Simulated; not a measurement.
# Mn2Ni2P2, revPBE0: a self-consistent calculation at fixed positions

Program: an electronic-structure code (development build), plane waves with its own PAW datasets. The cell is a known structure type with other elements put in, then strained and with its atoms displaced. It was generated, and needn't be a real material.

## Input

Lengths are in Å, energies in eV and positions fractional. Keys for the starting density, mixing and convergence are left out.

```yaml
crystal:
  lattice:
    - [3.847313, 0.029175, -0.036309]
    - [0.029175, 3.899646, -0.026484]
    - [-0.055039, -0.040146, 5.827981]
  atoms:
    - { symbol: Mn, position: [0.018222, 0.99145, 0.007314] }
    - { symbol: Mn, position: [0.48808, 0.483586, 0.998438] }
    - { symbol: Ni, position: [0.511635, 0.005855, 0.709887] }
    - { symbol: Ni, position: [0.992108, 0.515678, 0.267144] }
    - { symbol: P, position: [0.529411, 0.014374, 0.273875] }
    - { symbol: P, position: [0.015737, 0.49729, 0.720907] }
kpoints:
  mp_grid: { grid: [3, 3, 2], shift: [0, 0, 0] }
magnetization:
  spin_polarized: false
scf:
  occupations: { method: fermi_dirac, width: 0.0475 }
hamiltonian:
  pseudopotentials: { kind: paw }
  xc: revpbe0
basis:
  ecutwfc: 420
```

## Result

The hybrid ran on the mesh above. Its free energy and density were then corrected to a 5×5×3 mesh, by adding the change that a revPBE run showed between the two meshes.

- Free energy: -20993.8111 eV per cell, -3498.9685 eV per atom (its zero depends on the PAW datasets)
- Valence electrons: 76
- k-points at the start of the run: 10
- Spin: not polarised

Electrons near each atom are the smooth valence density's integral over a sphere (radii in Å: Mn 1.40, Ni 1.38, P 1.39). The spheres may overlap, only waves up to 11 Å⁻¹ are summed, and the values aren't ionic charges.

| Atom | Electrons |
|---|---|
| Mn 1 | 14.75 |
| Mn 2 | 14.75 |
| Ni 3 | 17.54 |
| Ni 4 | 17.64 |
| P 5 | 4.51 |
| P 6 | 4.42 |

Long-wave Fourier components of the smooth valence density, as its integral over the cell times exp(-iG·r), in electrons:

| h k l | d, Å | Re | Im |
|---|---|---|---|
| 0 0 1 | 5.827 | 19.7 | -0.93 |
| 0 1 0 | 3.899 | 0.12 | 0.05 |
| 1 0 0 | 3.846 | -0.01 | -0.17 |
| 0 1 -1 | 3.261 | -3.72 | -23.6 |
| 1 0 -1 | 3.238 | 1.67 | 22.0 |
| 0 1 1 | 3.220 | -0.14 | 22.6 |
| 1 0 1 | 3.183 | 2.09 | -26.7 |
| 0 0 2 | 2.913 | -7.69 | -4.51 |
| 1 1 0 | 2.759 | -9.33 | 3.75 |
| 1 -1 0 | 2.718 | -9.17 | -3.10 |
| 1 1 -1 | 2.516 | 23.4 | 0.64 |
| 1 1 1 | 2.472 | 21.9 | 0.65 |
| 1 -1 -1 | 2.467 | 24.8 | -1.58 |
| 1 -1 1 | 2.460 | 20.1 | -1.84 |

This state isn't known to be the ground state.
